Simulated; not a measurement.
# Al4O6, r2SCAN: a self-consistent calculation at fixed positions

Program: an electronic-structure code (development build), plane waves with its own PAW datasets. The cell is strained, with displaced atoms. It was generated, and needn't be a real material.

## Input

Lengths are in Å, energies in eV and positions fractional. Keys for the starting density, mixing and convergence are left out.

```yaml
crystal:
  lattice:
    - [2.449189, 4.187799, 0.079131]
    - [-2.47785, 4.204346, 0.035882]
    - [0.049046, -2.736746, 4.274433]
  atoms:
    - { symbol: Al, position: [0.349091, 0.345993, 0.076212] }
    - { symbol: Al, position: [0.124002, 0.147553, 0.430746] }
    - { symbol: Al, position: [0.633555, 0.598915, 0.8988] }
    - { symbol: Al, position: [0.876117, 0.882947, 0.594129] }
    - { symbol: O, position: [0.58296, 0.931123, 0.785994] }
    - { symbol: O, position: [0.233947, 0.585148, 0.731357] }
    - { symbol: O, position: [0.958084, 0.230167, 0.739049] }
    - { symbol: O, position: [0.395078, 0.051576, 0.247016] }
    - { symbol: O, position: [0.722349, 0.425678, 0.240413] }
    - { symbol: O, position: [0.071463, 0.780065, 0.267142] }
kpoints:
  mp_grid: { grid: [5, 5, 4], shift: [0.5, 0.0, 0.5] }
magnetization:
  spin_polarized: false
scf:
  occupations: { method: fermi_dirac, width: 0.0164 }
  lower_state_search: "off"
hamiltonian:
  pseudopotentials: { kind: paw }
  xc: r2scan
basis:
  ecutwfc: 500
```

## Result

- Free energy: -5587.9814 eV per cell, -558.7981 eV per atom (its zero depends on the PAW datasets)
- Energy extrapolated to zero smearing: -5587.9814 eV per cell
- Valence electrons: 48
- k-points at the start of the run: 50
- Spin: not polarised

Electrons near each atom are the smooth valence density's integral over a sphere (radii in Å: Al 1.40, O 0.95). The spheres may overlap, only waves up to 11 Å⁻¹ are summed, and the values aren't ionic charges.

| Atom | Electrons |
|---|---|
| Al 1 | 3.49 |
| Al 2 | 4.55 |
| Al 3 | 3.56 |
| Al 4 | 4.03 |
| O 5 | 5.87 |
| O 6 | 5.95 |
| O 7 | 6.03 |
| O 8 | 5.91 |
| O 9 | 5.89 |
| O 10 | 5.93 |

Long-wave Fourier components of the smooth valence density, as its integral over the cell times exp(-iG·r), in electrons:

| h k l | d, Å | Re | Im |
|---|---|---|---|
| 0 0 1 | 4.311 | -0.03 | 0.04 |
| 1 0 0 | 4.060 | 0.87 | -1.72 |
| 0 1 0 | 4.046 | 2.25 | 0.49 |
| 1 1 -1 | 3.958 | 0.12 | 1.21 |
| 1 1 0 | 3.565 | 0.12 | -1.30 |
| 0 1 -1 | 3.561 | -0.76 | 0.25 |
| 1 0 -1 | 3.496 | -3.42 | 0.15 |
| 1 0 1 | 2.607 | -1.68 | 2.51 |
| 0 1 1 | 2.574 | 1.43 | -0.60 |
| 1 1 -2 | 2.527 | -0.10 | 3.20 |
| 1 -1 0 | 2.463 | -9.07 | -0.59 |
| 1 2 -1 | 2.439 | -9.87 | 0.11 |
| 2 1 -1 | 2.425 | -14.2 | -1.03 |
| 1 1 1 | 2.230 | -2.61 | -2.02 |

This state isn't known to be the ground state.
